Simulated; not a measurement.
# BePd, PBE0: a self-consistent calculation at fixed positions

Program: an electronic-structure code (development build), plane waves with its own PAW datasets. The cell matches entry 9008808 of the Crystallography Open Database, at 1.010 times its volume per atom.

## Input

Lengths are in Å, energies in eV and positions fractional. Keys for the starting density, mixing and convergence are left out.

```yaml
crystal:
  lattice:
    - [2.82197388, 0.0, 0.0]
    - [0.0, 2.82197388, 0.0]
    - [0.0, 0.0, 2.82197388]
  atoms:
    - { symbol: Be, position: [0.0, 0.0, 0.0], spin: 0.0 }
    - { symbol: Pd, position: [0.5, 0.5, 0.5], spin: 1.0 }
kpoints:
  mp_grid: { grid: [6, 6, 6], shift: [0, 0, 0] }
magnetization:
  spin_polarized: true
scf:
  occupations: { method: methfessel_paxton, width: 0.0148 }
hamiltonian:
  pseudopotentials: { kind: paw }
  xc: pbe0
basis:
  ecutwfc: 420
```

## Result

- Free energy: -7068.9162 eV per cell, -3534.4581 eV per atom (its zero depends on the PAW datasets)
- Energy extrapolated to zero smearing: -7068.9162 eV per cell
- Valence electrons: 20
- k-points at the start of the run: 20
- Spin: collinear
- Total spin moment of the cell: about 0.1 μB

Electrons near each atom are the smooth valence density's integral over a sphere (radii in Å: Be 1.31, Pd 1.40). The spheres may overlap, only waves up to 11 Å⁻¹ are summed, and the values aren't ionic charges. The spin moments are the program's own, from other spheres that don't overlap.

| Atom | Electrons | Spin moment, μB |
|---|---|---|
| Be 1 | 2.13 | 0.01 |
| Pd 2 | 17.61 | 0.06 |

Long-wave Fourier components of the smooth valence density, as its integral over the cell times exp(-iG·r), in electrons:

| h k l | d, Å | Re | Im |
|---|---|---|---|
| 0 0 1 | 2.822 | -10.6 | 0.00 |
| 0 1 0 | 2.822 | -10.6 | 0.00 |
| 1 0 0 | 2.822 | -10.6 | 0.00 |
| 0 1 1 | 1.995 | 7.35 | 0.00 |
| 0 1 -1 | 1.995 | 7.35 | 0.00 |
| 1 0 1 | 1.995 | 7.35 | 0.00 |
| 1 0 -1 | 1.995 | 7.35 | 0.00 |
| 1 1 0 | 1.995 | 7.37 | 0.00 |
| 1 -1 0 | 1.995 | 7.37 | 0.00 |
| 1 1 1 | 1.629 | -5.17 | 0.00 |
| 1 1 -1 | 1.629 | -5.17 | 0.00 |
| 1 -1 1 | 1.629 | -5.17 | 0.00 |
| 1 -1 -1 | 1.629 | -5.17 | 0.00 |
| 0 0 2 | 1.411 | 3.49 | 0.00 |

This state isn't known to be the ground state.
